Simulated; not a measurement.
# Ba2YbNbO6, a composed functional: a self-consistent calculation at fixed positions

Program: an electronic-structure code (development build), plane waves with its own PAW datasets. The cell is a known structure type with other elements put in, at an estimated volume. It was generated, and needn't be a real material.

## Input

Lengths are in Å, energies in eV and positions fractional. Keys for the starting density, mixing and convergence are left out.

```yaml
crystal:
  lattice:
    - [0.0, 4.18856145, 4.18856145]
    - [4.18856145, 0.0, 4.18856145]
    - [4.18856145, 4.18856145, 0.0]
  atoms:
    - { symbol: Ba, position: [0.25, 0.25, 0.25] }
    - { symbol: Ba, position: [0.75, 0.75, 0.75] }
    - { symbol: Yb, position: [0.5, 0.5, 0.5] }
    - { symbol: Nb, position: [0.0, 0.0, 0.0] }
    - { symbol: O, position: [0.763, 0.237, 0.237] }
    - { symbol: O, position: [0.237, 0.763, 0.237] }
    - { symbol: O, position: [0.237, 0.763, 0.763] }
    - { symbol: O, position: [0.763, 0.237, 0.763] }
    - { symbol: O, position: [0.237, 0.237, 0.763] }
    - { symbol: O, position: [0.763, 0.763, 0.237] }
kpoints:
  mp_grid: { grid: [4, 4, 4], shift: [0.0, 0.0, 0.0] }
magnetization:
  spin_polarized: false
scf:
  occupations: { method: gaussian, width: 0.2306 }
  lower_state_search: "off"
hamiltonian:
  pseudopotentials: { kind: paw }
  xc: { exchange: { rpw86: 0.83, pbe: 0.17 }, correlation: pbesol }
basis:
  ecutwfc: 420
```

## Result

- Free energy: -33929.0875 eV per cell, -3392.9088 eV per atom (its zero depends on the PAW datasets)
- Energy extrapolated to zero smearing: -33928.9637 eV per cell
- Valence electrons: 93
- k-points at the start of the run: 8
- Spin: not polarised

Electrons near each atom are the smooth valence density's integral over a sphere (radii in Å: Ba 1.40, Yb 1.40, Nb 1.40, O 0.95). The spheres may overlap, only waves up to 11 Å⁻¹ are summed, and the values aren't ionic charges.

| Atom | Electrons |
|---|---|
| Ba 1 | 7.36 |
| Ba 2 | 7.36 |
| Yb 3 | 22.33 |
| Nb 4 | 12.08 |
| O 5 | 5.74 |
| O 6 | 5.74 |
| O 7 | 5.74 |
| O 8 | 5.74 |
| O 9 | 5.74 |
| O 10 | 5.74 |

Long-wave Fourier components of the smooth valence density, as its integral over the cell times exp(-iG·r), in electrons:

| h k l | d, Å | Re | Im |
|---|---|---|---|
| 0 0 1 | 4.837 | -7.85 | 0.00 |
| 0 1 0 | 4.837 | -7.85 | 0.00 |
| 1 0 0 | 4.837 | -7.85 | 0.00 |
| 1 1 1 | 4.837 | -7.85 | 0.00 |
| 0 1 1 | 4.189 | 27.7 | 0.00 |
| 1 0 1 | 4.189 | 27.7 | 0.00 |
| 1 1 0 | 4.189 | 27.7 | 0.00 |
| 0 1 -1 | 2.962 | 20.6 | 0.00 |
| 1 0 -1 | 2.962 | 20.6 | 0.00 |
| 1 1 2 | 2.962 | 20.6 | 0.00 |
| 1 2 1 | 2.962 | 20.6 | 0.00 |
| 1 -1 0 | 2.962 | 20.6 | 0.00 |
| 2 1 1 | 2.962 | 20.6 | 0.00 |
| 0 1 2 | 2.526 | -9.82 | 0.00 |

This state isn't known to be the ground state.
